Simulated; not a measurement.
# Tl4Mo2O8, a composed functional: a self-consistent calculation at fixed positions

Program: an electronic-structure code (development build), plane waves with its own PAW datasets. The cell matches entry 2103606 of the Crystallography Open Database, at 1.004 times its volume per atom.

## Input

Lengths are in Å, energies in eV and positions fractional. Keys for the starting density, mixing and convergence are left out.

```yaml
crystal:
  lattice:
    - [5.28875374, 3.21269889, 0.0]
    - [5.28875374, -3.21269889, 0.0]
    - [0.14748439, 0.0, -8.04716546]
  atoms:
    - { symbol: Tl, position: [0.0, 0.0, 0.0] }
    - { symbol: Tl, position: [0.0506, 0.9494, 0.5] }
    - { symbol: Tl, position: [0.34068, 0.32648, 0.82233] }
    - { symbol: Tl, position: [0.67352, 0.65932, 0.17767] }
    - { symbol: Mo, position: [0.688, 0.6366, 0.6919] }
    - { symbol: Mo, position: [0.3634, 0.312, 0.3081] }
    - { symbol: O, position: [0.6401, 0.7421, 0.4901] }
    - { symbol: O, position: [0.2579, 0.3599, 0.5099] }
    - { symbol: O, position: [0.7957, 0.3297, 0.7127] }
    - { symbol: O, position: [0.6703, 0.2043, 0.2873] }
    - { symbol: O, position: [0.8826, 0.7226, 0.7833] }
    - { symbol: O, position: [0.2774, 0.1174, 0.2167] }
    - { symbol: O, position: [0.3989, 0.7685, 0.7993] }
    - { symbol: O, position: [0.2315, 0.6011, 0.2007] }
kpoints:
  mp_grid: { grid: [4, 4, 3], shift: [0.0, 0.0, 0.0] }
magnetization:
  spin_polarized: false
scf:
  occupations: { method: cold, width: 0.0831 }
  lower_state_search: "off"
hamiltonian:
  pseudopotentials: { kind: paw }
  xc: { exchange: b88, correlation: pbe }
basis:
  ecutwfc: 420
```

## Result

- Free energy: -60441.1980 eV per cell, -4317.2284 eV per atom (its zero depends on the PAW datasets)
- Energy extrapolated to zero smearing: -60441.1980 eV per cell
- Valence electrons: 128
- k-points at the start of the run: 17
- Spin: not polarised

Electrons near each atom are the smooth valence density's integral over a sphere (radii in Å: Tl 1.40, Mo 1.40, O 0.95). The spheres may overlap, only waves up to 11 Å⁻¹ are summed, and the values aren't ionic charges.

| Atom | Electrons |
|---|---|
| Tl 1 | 11.13 |
| Tl 2 | 11.11 |
| Tl 3 | 11.12 |
| Tl 4 | 11.12 |
| Mo 5 | 14.97 |
| Mo 6 | 14.97 |
| O 7 | 5.77 |
| O 8 | 5.77 |
| O 9 | 5.78 |
| O 10 | 5.78 |
| O 11 | 5.79 |
| O 12 | 5.79 |
| O 13 | 5.68 |
| O 14 | 5.68 |

Long-wave Fourier components of the smooth valence density, as the integral over the cell of the density times exp(-iG·r), in electrons:

| h k l | d, Å | Re | Im |
|---|---|---|---|
| 0 0 1 | 8.047 | -7.08 | 0.00 |
| 0 1 0 | 5.491 | -7.25 | 2.59 |
| 1 0 0 | 5.491 | -7.25 | -2.59 |
| 1 1 0 | 5.288 | -3.19 | 0.00 |
| 0 1 1 | 4.556 | -8.44 | -4.75 |
| 1 0 1 | 4.556 | -8.44 | 4.75 |
| 0 1 -1 | 4.516 | 15.4 | 7.62 |
| 1 0 -1 | 4.516 | 15.4 | -7.62 |
| 1 1 1 | 4.457 | 16.7 | 0.00 |
| 1 1 -1 | 4.383 | -6.42 | 0.00 |
| 0 0 2 | 4.024 | -24.2 | 0.00 |
| 0 1 2 | 3.260 | 37.6 | 9.68 |
| 1 0 2 | 3.260 | 37.6 | -9.68 |
| 0 1 -2 | 3.231 | 9.00 | 0.17 |

This state isn't known to be the ground state.
